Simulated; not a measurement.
# NSeCa3, r2SCAN: a self-consistent calculation at fixed positions

Program: an electronic-structure code (development build), plane waves with its own PAW datasets. The cell is a known structure type with other elements put in, at an estimated volume. It was generated, and needn't be a real material.

## Input

Lengths are in Å, energies in eV and positions fractional. Keys for the starting density, mixing and convergence are left out.

```yaml
crystal:
  lattice:
    - [4.996761, 0.0, 0.0]
    - [0.0, 4.996761, 0.0]
    - [0.0, 0.0, 4.996761]
  atoms:
    - { symbol: "N", position: [0.5, 0.5, 0.5] }
    - { symbol: Se, position: [0.0, 0.0, 0.0] }
    - { symbol: Ca, position: [0.0, 0.5, 0.5] }
    - { symbol: Ca, position: [0.5, 0.0, 0.5] }
    - { symbol: Ca, position: [0.5, 0.5, 0.0] }
kpoints:
  mp_grid: { grid: [4, 4, 4], shift: [0.0, 0.0, 0.0] }
magnetization:
  spin_polarized: false
scf:
  occupations: { method: fermi_dirac }
  lower_state_search: "off"
hamiltonian:
  pseudopotentials: { kind: paw }
  xc: r2scan
basis:
  ecutwfc: 500
```

## Result

- Free energy: -11333.8407 eV per cell, -2266.7681 eV per atom (its zero depends on the PAW datasets)
- Energy extrapolated to zero smearing: -11333.8148 eV per cell
- Valence electrons: 51
- k-points at the start of the run: 10
- Spin: not polarised

Electrons near each atom are the smooth valence density's integral over a sphere (radii in Å: N 1.02, Se 1.40, Ca 1.40). The spheres may overlap, only waves up to 11 Å⁻¹ are summed, and the values aren't ionic charges.

| Atom | Electrons |
|---|---|
| N 1 | 4.72 |
| Se 2 | 14.88 |
| Ca 3 | 8.44 |
| Ca 4 | 8.44 |
| Ca 5 | 8.44 |

Long-wave Fourier components of the smooth valence density, as its integral over the cell times exp(-iG·r), in electrons:

| h k l | d, Å | Re | Im |
|---|---|---|---|
| 0 0 1 | 4.997 | 1.48 | 0.00 |
| 0 1 0 | 4.997 | 1.48 | 0.00 |
| 1 0 0 | 4.997 | 1.48 | 0.00 |
| 0 1 1 | 3.533 | 9.81 | 0.00 |
| 0 1 -1 | 3.533 | 9.81 | 0.00 |
| 1 0 1 | 3.533 | 9.81 | 0.00 |
| 1 0 -1 | 3.533 | 9.81 | 0.00 |
| 1 1 0 | 3.533 | 9.81 | 0.00 |
| 1 -1 0 | 3.533 | 9.81 | 0.00 |
| 1 1 1 | 2.885 | 23.4 | 0.00 |
| 1 1 -1 | 2.885 | 23.4 | 0.00 |
| 1 -1 1 | 2.885 | 23.4 | 0.00 |
| 1 -1 -1 | 2.885 | 23.4 | 0.00 |
| 0 0 2 | 2.498 | 26.7 | 0.00 |

This state isn't known to be the ground state.
